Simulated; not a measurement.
# Al2O2Cl2Ca2H2I2, a composed functional: a self-consistent calculation at fixed positions

Program: an electronic-structure code (development build), plane waves with its own PAW datasets. The cell is a stack of two films. It was generated, and needn't be a real material.

## Input

Lengths are in Å, energies in eV and positions fractional. Keys for the starting density, mixing and convergence are left out.

```yaml
crystal:
  lattice:
    - [3.659715, 0.00795, -0.087093]
    - [0.025569, 12.412304, -0.061712]
    - [-0.135028, -0.02975, 6.024173]
  atoms:
    - { symbol: Al, position: [0.691546, 0.562315, 0.198115] }
    - { symbol: Al, position: [0.177114, 0.002587, 0.161711] }
    - { symbol: O, position: [0.215193, 0.502186, 0.172508] }
    - { symbol: O, position: [0.676685, 0.063799, 0.192526] }
    - { symbol: Cl, position: [0.171906, 0.672518, 0.284005] }
    - { symbol: Cl, position: [0.724666, 0.898705, 0.05525] }
    - { symbol: Ca, position: [0.563297, 0.416857, 0.775286] }
    - { symbol: Ca, position: [0.090277, 0.097193, 0.493116] }
    - { symbol: H, position: [0.094357, 0.261018, 0.79799] }
    - { symbol: H, position: [0.599853, 0.256669, 0.501545] }
    - { symbol: I, position: [0.572935, 0.923663, 0.774044] }
    - { symbol: I, position: [0.104814, 0.581467, 0.511542] }
kpoints:
  mp_grid: { grid: [5, 2, 3], shift: [0.0, 0.0, 0.5] }
magnetization:
  spin_polarized: false
scf:
  occupations: { method: fermi_dirac, width: 0.0675 }
  lower_state_search: "off"
hamiltonian:
  pseudopotentials: { kind: paw }
  xc: { exchange: { pbe: 0.8, b88: 0.2 }, correlation: lyp }
basis:
  ecutwfc: 420
```

## Result

- Free energy: -23052.0778 eV per cell, -1921.0065 eV per atom (its zero depends on the PAW datasets)
- Energy extrapolated to zero smearing: -23052.0610 eV per cell
- Valence electrons: 88
- k-points at the start of the run: 16
- Spin: not polarised

Electrons near each atom are the smooth valence density's integral over a sphere (radii in Å: Al 1.40, O 0.95, Cl 1.28, Ca 1.40, H 0.66, I 1.40). The spheres may overlap, only waves up to 11 Å⁻¹ are summed, and the values aren't ionic charges.

| Atom | Electrons |
|---|---|
| Al 1 | 2.82 |
| Al 2 | 2.72 |
| O 3 | 5.71 |
| O 4 | 5.68 |
| Cl 5 | 7.23 |
| Cl 6 | 7.35 |
| Ca 7 | 8.36 |
| Ca 8 | 8.56 |
| H 9 | 0.58 |
| H 10 | 0.59 |
| I 11 | 16.05 |
| I 12 | 16.18 |

Long-wave Fourier components of the smooth valence density, as its integral over the cell times exp(-iG·r), in electrons:

| h k l | d, Å | Re | Im |
|---|---|---|---|
| 0 1 0 | 12.412 | 1.66 | 11.9 |
| 0 2 0 | 6.206 | 32.3 | -5.91 |
| 0 0 1 | 6.019 | -9.52 | 2.68 |
| 0 1 -1 | 5.437 | 8.63 | -5.22 |
| 0 1 1 | 5.395 | 13.0 | 5.62 |
| 0 2 -1 | 4.342 | 22.9 | 21.3 |
| 0 2 1 | 4.300 | -23.0 | 25.8 |
| 0 3 0 | 4.137 | 0.37 | 13.9 |
| 1 0 0 | 3.657 | -1.35 | -2.92 |
| 1 1 0 | 3.511 | -8.81 | 19.8 |
| 1 -1 0 | 3.504 | -14.1 | 16.4 |
| 0 3 -1 | 3.425 | 7.93 | -3.04 |
| 0 3 1 | 3.394 | -10.7 | -2.32 |
| 1 0 -1 | 3.191 | -7.73 | 27.8 |

This state isn't known to be the ground state.
